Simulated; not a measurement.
# Ir2Sm4, PBE +U: a self-consistent calculation at fixed positions

Program: an electronic-structure code (development build), plane waves with its own PAW datasets. The cell is a known structure type with other elements put in, at an estimated volume. It was generated, and needn't be a real material.

## Input

Lengths are in Å, energies in eV and positions fractional. Keys for the starting density, mixing and convergence are left out.

```yaml
crystal:
  lattice:
    - [6.0222476, 0.0, 0.0]
    - [0.0, 6.0222476, 0.0]
    - [0.0, 0.0, 4.21115604]
  atoms:
    - { symbol: Ir, position: [0.0, 0.0, 0.0], spin: 1.0 }
    - { symbol: Ir, position: [0.5, 0.5, 0.5], spin: 1.0 }
    - { symbol: Sm, position: [0.311, 0.311, 0.0], spin: 5.0 }
    - { symbol: Sm, position: [0.189, 0.811, 0.5], spin: 5.0 }
    - { symbol: Sm, position: [0.689, 0.689, 0.0], spin: 5.0 }
    - { symbol: Sm, position: [0.811, 0.189, 0.5], spin: 5.0 }
kpoints:
  mp_grid: { grid: [3, 3, 4], shift: [0.5, 0.5, 0.5] }
magnetization:
  spin_polarized: true
scf:
  occupations: { method: methfessel_paxton, width: 0.0138 }
hamiltonian:
  pseudopotentials: { kind: paw }
  xc: pbe
  hubbard:
    projectors: all-electron-ortho-atomic
    sites: [{ species: Sm, l: f, u_eff: 4.32 }]
basis:
  ecutwfc: 420
```

## Result

- Free energy: -56845.3913 eV per cell, -9474.2319 eV per atom (its zero depends on the PAW datasets)
- Energy extrapolated to zero smearing: -56845.3913 eV per cell
- Valence electrons: 98
- k-points at the start of the run: 18 (the crystal's symmetry wasn't imposed)
- Spin: collinear
- Total spin moment of the cell: about 22.5 μB

Electrons near each atom are the smooth valence density's integral over a sphere (radii in Å: Ir 1.40, Sm 1.40). The spheres may overlap, only waves up to 11 Å⁻¹ are summed, and the values aren't ionic charges. The spin moments are the program's own, from other spheres that don't overlap.

| Atom | Electrons | Spin moment, μB |
|---|---|---|
| Ir 1 | 16.43 | -0.18 |
| Ir 2 | 16.43 | -0.18 |
| Sm 3 | 14.05 | 5.41 |
| Sm 4 | 14.05 | 5.41 |
| Sm 5 | 14.05 | 5.41 |
| Sm 6 | 14.05 | 5.41 |

Long-wave Fourier components of the smooth valence density, as its integral over the cell times exp(-iG·r), in electrons:

| h k l | d, Å | Re | Im |
|---|---|---|---|
| 1 1 0 | 4.258 | 32.6 | 0.00 |
| 1 -1 0 | 4.258 | 32.6 | 0.00 |
| 0 1 1 | 3.451 | 8.03 | 0.00 |
| 0 1 -1 | 3.451 | 8.03 | 0.00 |
| 1 0 1 | 3.451 | 8.02 | 0.00 |
| 1 0 -1 | 3.451 | 8.03 | 0.00 |
| 0 2 0 | 3.011 | -5.22 | 0.00 |
| 2 0 0 | 3.011 | -5.22 | 0.00 |
| 1 1 1 | 2.994 | -30.0 | 0.00 |
| 1 1 -1 | 2.994 | -30.0 | 0.00 |
| 1 -1 1 | 2.994 | 30.0 | 0.00 |
| 1 -1 -1 | 2.994 | 30.0 | 0.00 |
| 1 2 0 | 2.693 | 20.2 | 0.00 |
| 1 -2 0 | 2.693 | -20.2 | 0.00 |

This state isn't known to be the ground state. An open f shell has many self-consistent states, and a run often ends in a higher one.
